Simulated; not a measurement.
# MnCl2, B3LYP: a self-consistent calculation at fixed positions

Program: an electronic-structure code (development build), plane waves with its own PAW datasets. The cell matches entry 9009130 of the Crystallography Open Database, at 1.048 times its volume per atom.

## Input

Lengths are in Å, energies in eV and positions fractional. Keys for the starting density, mixing and convergence are left out.

```yaml
crystal:
  lattice:
    - [3.744677, 0.0, 0.0]
    - [-1.872339, 3.242986, 0.0]
    - [0.0, -2.161987, 5.916031]
  atoms:
    - { symbol: Mn, position: [0.0, 0.0, 0.0], spin: 4.5 }
    - { symbol: Cl, position: [0.25, 0.5, 0.75], spin: 0.0 }
    - { symbol: Cl, position: [0.75, 0.5, 0.25], spin: 0.0 }
kpoints:
  mp_grid: { grid: [3, 4, 2], shift: [0, 0, 0] }
magnetization:
  spin_polarized: true
scf:
  occupations: { method: fermi_dirac, width: 0.016 }
hamiltonian:
  pseudopotentials: { kind: paw }
  xc: b3lyp
basis:
  ecutwfc: 420
```

## Result

The hybrid ran on the mesh above. Its free energy and density were then corrected to a 6×6×3 mesh, by adding the change that a BLYP run showed between the two meshes.

- Free energy: -6078.9309 eV per cell, -2026.3103 eV per atom (its zero depends on the PAW datasets)
- Valence electrons: 29
- Spin: collinear
- Total spin moment of the cell: about 5.0 μB

Electrons near each atom are the smooth valence density's integral over a sphere (radii in Å: Mn 1.40, Cl 1.28). The spheres may overlap, only waves up to 11 Å⁻¹ are summed, and the values aren't ionic charges. The spin moments are the program's own, from other spheres that don't overlap.

| Atom | Electrons | Spin moment, μB |
|---|---|---|
| Mn 1 | 13.71 | 4.54 |
| Cl 2 | 6.24 | 0.10 |
| Cl 3 | 6.24 | 0.10 |

Long-wave Fourier components of the smooth valence density, as its integral over the cell times exp(-iG·r), in electrons:

| h k l | d, Å | Re | Im |
|---|---|---|---|
| 0 0 1 | 5.916 | 13.2 | 0.00 |
| 0 1 -1 | 3.190 | 10.6 | 0.00 |
| 1 0 0 | 3.190 | 10.6 | 0.00 |
| 1 -1 0 | 3.190 | 10.6 | 0.00 |
| 0 1 0 | 3.046 | 3.16 | 0.00 |
| 1 0 -1 | 3.046 | 3.16 | 0.00 |
| 1 -1 1 | 3.046 | 3.16 | 0.00 |
| 0 0 2 | 2.958 | 3.34 | 0.00 |
| 0 1 -2 | 2.618 | 15.1 | 0.00 |
| 1 0 1 | 2.618 | 15.1 | 0.00 |
| 1 -1 -1 | 2.618 | 15.1 | 0.00 |
| 0 1 1 | 2.394 | 8.78 | 0.00 |
| 1 0 -2 | 2.394 | 8.78 | 0.00 |
| 1 -1 2 | 2.394 | 8.78 | 0.00 |

This state isn't known to be the ground state.
